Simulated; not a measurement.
# Ba3Si2Ge2, a composed functional: a self-consistent calculation at fixed positions

Program: an electronic-structure code (development build), plane waves with its own PAW datasets. The cell is a known structure type with other elements put in, at an estimated volume, with no exact symmetry. It was generated, and needn't be a real material.

## Input

Lengths are in Å, energies in eV and positions fractional. Keys for the starting density, mixing and convergence are left out.

```yaml
crystal:
  lattice:
    - [-0.1660111, -0.0124029, 5.07844223]
    - [4.27538469, 0.05063969, -0.13735701]
    - [2.33856349, 10.15196511, -2.63178487]
  atoms:
    - { symbol: Ba, position: [0.981153, 0.44349, 0.012771] }
    - { symbol: Si, position: [0.361626, 0.600544, 0.756317] }
    - { symbol: Si, position: [0.698261, 0.340234, 0.278613] }
    - { symbol: Ge, position: [0.480932, 0.976072, 0.905637] }
    - { symbol: Ge, position: [0.564977, 0.89012, 0.113723] }
    - { symbol: Ba, position: [0.217029, 0.828611, 0.389845] }
    - { symbol: Ba, position: [0.787141, 0.143022, 0.670534] }
kpoints:
  mp_grid: { grid: [4, 4, 2], shift: [0.5, 0.5, 0.5] }
magnetization:
  spin_polarized: false
scf:
  occupations: { method: fermi_dirac, width: 0.0898 }
  lower_state_search: "off"
hamiltonian:
  pseudopotentials: { kind: paw }
  xc:
    exchange: { pbe: { weight: 1.0, kappa: 0.609, mu: 0.2415 } }
    correlation: lda
basis:
  ecutwfc: 420
```

## Result

- Free energy: -28063.0674 eV per cell, -4009.0096 eV per atom (its zero depends on the PAW datasets)
- Energy extrapolated to zero smearing: -28062.9995 eV per cell
- Valence electrons: 66
- k-points at the start of the run: 16
- Spin: not polarised

Electrons near each atom are the smooth valence density's integral over a sphere (radii in Å: Ba 1.40, Si 1.40, Ge 1.40). The spheres may overlap, only waves up to 11 Å⁻¹ are summed, and the values aren't ionic charges.

| Atom | Electrons |
|---|---|
| Ba 1 | 7.43 |
| Si 2 | 3.18 |
| Si 3 | 3.08 |
| Ge 4 | 13.33 |
| Ge 5 | 13.23 |
| Ba 6 | 7.39 |
| Ba 7 | 7.44 |

Long-wave Fourier components of the smooth valence density, as its integral over the cell times exp(-iG·r), in electrons:

| h k l | d, Å | Re | Im |
|---|---|---|---|
| 0 0 1 | 10.118 | 18.7 | 0.17 |
| 0 0 2 | 5.059 | 4.98 | 0.29 |
| 1 0 -1 | 4.923 | -12.4 | 4.85 |
| 1 0 0 | 4.914 | -16.3 | 4.56 |
| 0 1 1 | 4.196 | 14.7 | 5.39 |
| 0 1 0 | 4.156 | 17.9 | 7.01 |
| 1 0 -2 | 4.060 | -13.5 | -1.97 |
| 1 0 1 | 4.046 | -13.7 | 3.78 |
| 0 1 2 | 3.645 | 0.65 | 4.69 |
| 0 1 -1 | 3.569 | 1.37 | 2.42 |
| 1 -1 -1 | 3.374 | -11.0 | 10.5 |
| 0 0 3 | 3.373 | 3.30 | -3.82 |
| 1 -1 -2 | 3.221 | -20.9 | 5.21 |
| 1 -1 0 | 3.181 | -24.5 | 11.1 |

This state isn't known to be the ground state.
